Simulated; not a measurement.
# Hg2H8B2, r2SCAN: a self-consistent calculation at fixed positions

Program: an electronic-structure code (development build), plane waves with its own PAW datasets. The cell is a known structure type with other elements put in, then strained and with its atoms displaced. It was generated, and needn't be a real material.

## Input

Lengths are in Å, energies in eV and positions fractional. Keys for the starting density, mixing and convergence are left out.

```yaml
crystal:
  lattice:
    - [4.640716, -0.051853, 0.055046]
    - [-0.051853, 4.445512, 0.059711]
    - [0.077225, 0.08377, 6.352952]
  atoms:
    - { symbol: Hg, position: [0.749331, 0.250482, 0.254634] }
    - { symbol: Hg, position: [0.253762, 0.764514, 0.753986] }
    - { symbol: H, position: [0.264903, 0.540143, 0.13562] }
    - { symbol: H, position: [0.965623, 0.246527, 0.64751] }
    - { symbol: H, position: [0.249487, 0.964224, 0.148104] }
    - { symbol: H, position: [0.530461, 0.255022, 0.642913] }
    - { symbol: H, position: [0.749457, 0.467325, 0.849294] }
    - { symbol: H, position: [0.45375, 0.742806, 0.364113] }
    - { symbol: H, position: [0.73969, 0.042013, 0.860066] }
    - { symbol: H, position: [0.051605, 0.73644, 0.360447] }
    - { symbol: B, position: [0.74205, 0.24055, 0.748967] }
    - { symbol: B, position: [0.25705, 0.744663, 0.24112] }
kpoints:
  mp_grid: { grid: [4, 4, 3], shift: [0.5, 0.0, 0.0] }
magnetization:
  spin_polarized: false
scf:
  occupations: { method: cold, width: 0.0322 }
  lower_state_search: "off"
hamiltonian:
  pseudopotentials: { kind: paw }
  xc: r2scan
total_charge: 1
basis:
  ecutwfc: 500
```

## Result

- Free energy: -28096.7019 eV per cell, -2341.3918 eV per atom (its zero depends on the PAW datasets)
- Energy extrapolated to zero smearing: -28096.7015 eV per cell
- Valence electrons: 53
- k-points at the start of the run: 24
- Spin: not polarised

Electrons near each atom are the smooth valence density's integral over a sphere (radii in Å: Hg 1.40, H 0.66, B 1.15). The spheres may overlap, only waves up to 11 Å⁻¹ are summed, and the values aren't ionic charges.

| Atom | Electrons |
|---|---|
| Hg 1 | 18.14 |
| Hg 2 | 18.16 |
| H 3 | 0.80 |
| H 4 | 0.75 |
| H 5 | 0.81 |
| H 6 | 0.75 |
| H 7 | 0.74 |
| H 8 | 0.74 |
| H 9 | 0.83 |
| H 10 | 0.75 |
| B 11 | 3.61 |
| B 12 | 3.66 |

Long-wave Fourier components of the smooth valence density, as its integral over the cell times exp(-iG·r), in electrons:

| h k l | d, Å | Re | Im |
|---|---|---|---|
| 0 0 1 | 6.350 | 0.02 | 0.08 |
| 1 0 0 | 4.639 | -0.80 | -0.17 |
| 0 1 0 | 4.443 | 1.33 | -0.04 |
| 1 0 1 | 3.790 | 22.2 | -1.10 |
| 1 0 -1 | 3.703 | -22.1 | -0.54 |
| 0 1 1 | 3.688 | -21.9 | 2.36 |
| 0 1 -1 | 3.595 | 21.8 | -0.67 |
| 1 -1 0 | 3.247 | -31.1 | -0.83 |
| 0 0 2 | 3.175 | -30.4 | 1.24 |
| 1 1 0 | 3.172 | 30.5 | -1.32 |
| 1 -1 -1 | 2.894 | -0.80 | -0.04 |
| 1 -1 1 | 2.888 | 0.83 | 0.13 |
| 1 1 1 | 2.880 | 1.25 | -0.18 |
| 1 1 -1 | 2.798 | -1.21 | 0.21 |

This state isn't known to be the ground state.
